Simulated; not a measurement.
# F2Hg2Rb2, a composed functional: a self-consistent calculation at fixed positions

Program: an electronic-structure code (development build), plane waves with its own PAW datasets. The cell is a known structure type with other elements put in, then strained and with its atoms displaced. It was generated, and needn't be a real material.

## Input

Lengths are in Å, energies in eV and positions fractional. Keys for the starting density, mixing and convergence are left out.

```yaml
crystal:
  lattice:
    - [2.228277, 3.808603, 0.03219]
    - [-2.191806, 3.787547, 0.01228]
    - [0.044079, 0.056841, 9.722284]
  atoms:
    - { symbol: F, position: [0.389333, 0.296176, 0.255197] }
    - { symbol: F, position: [0.672955, 0.665534, 0.744729] }
    - { symbol: Hg, position: [0.311731, 0.383585, 0.745957] }
    - { symbol: Hg, position: [0.671811, 0.653992, 0.250651] }
    - { symbol: Rb, position: [0.081835, 0.967775, 0.998983] }
    - { symbol: Rb, position: [0.027266, 0.016724, 0.503888] }
kpoints:
  mp_grid: { grid: [5, 5, 2], shift: [0.0, 0.5, 0.0] }
magnetization:
  spin_polarized: false
scf:
  occupations: { method: fermi_dirac }
  lower_state_search: "off"
hamiltonian:
  pseudopotentials: { kind: paw }
  xc: { exchange: pbe, correlation: none }
basis:
  ecutwfc: 420
```

## Result

- Free energy: -35396.8284 eV per cell, -5899.4714 eV per atom (its zero depends on the PAW datasets)
- Energy extrapolated to zero smearing: -35396.8274 eV per cell
- Valence electrons: 72
- k-points at the start of the run: 26
- Spin: not polarised

Electrons near each atom are the smooth valence density's integral over a sphere (radii in Å: F 0.96, Hg 1.40, Rb 1.40). The spheres may overlap, only waves up to 11 Å⁻¹ are summed, and the values aren't ionic charges.

| Atom | Electrons |
|---|---|
| F 1 | 6.64 |
| F 2 | 6.64 |
| Hg 3 | 18.58 |
| Hg 4 | 18.57 |
| Rb 5 | 7.44 |
| Rb 6 | 7.44 |

Long-wave Fourier components of the smooth valence density, as its integral over the cell times exp(-iG·r), in electrons:

| h k l | d, Å | Re | Im |
|---|---|---|---|
| 0 0 1 | 9.722 | -1.02 | 0.24 |
| 0 0 2 | 4.861 | -33.6 | -0.95 |
| 1 0 0 | 3.836 | -10.2 | -2.68 |
| 0 1 0 | 3.804 | -13.7 | 2.18 |
| 1 1 0 | 3.798 | -7.23 | -1.88 |
| 1 0 1 | 3.585 | 16.5 | 1.85 |
| 1 0 -1 | 3.552 | -16.7 | -4.60 |
| 1 1 1 | 3.551 | -15.0 | 0.60 |
| 0 1 -1 | 3.545 | -9.87 | 5.37 |
| 0 1 1 | 3.541 | 10.6 | -1.87 |
| 1 1 -1 | 3.523 | 15.5 | -1.54 |
| 0 0 3 | 3.240 | 2.30 | 0.45 |
| 1 0 2 | 3.031 | 25.3 | -3.70 |
| 1 1 2 | 3.010 | 23.1 | -3.39 |

This state isn't known to be the ground state.
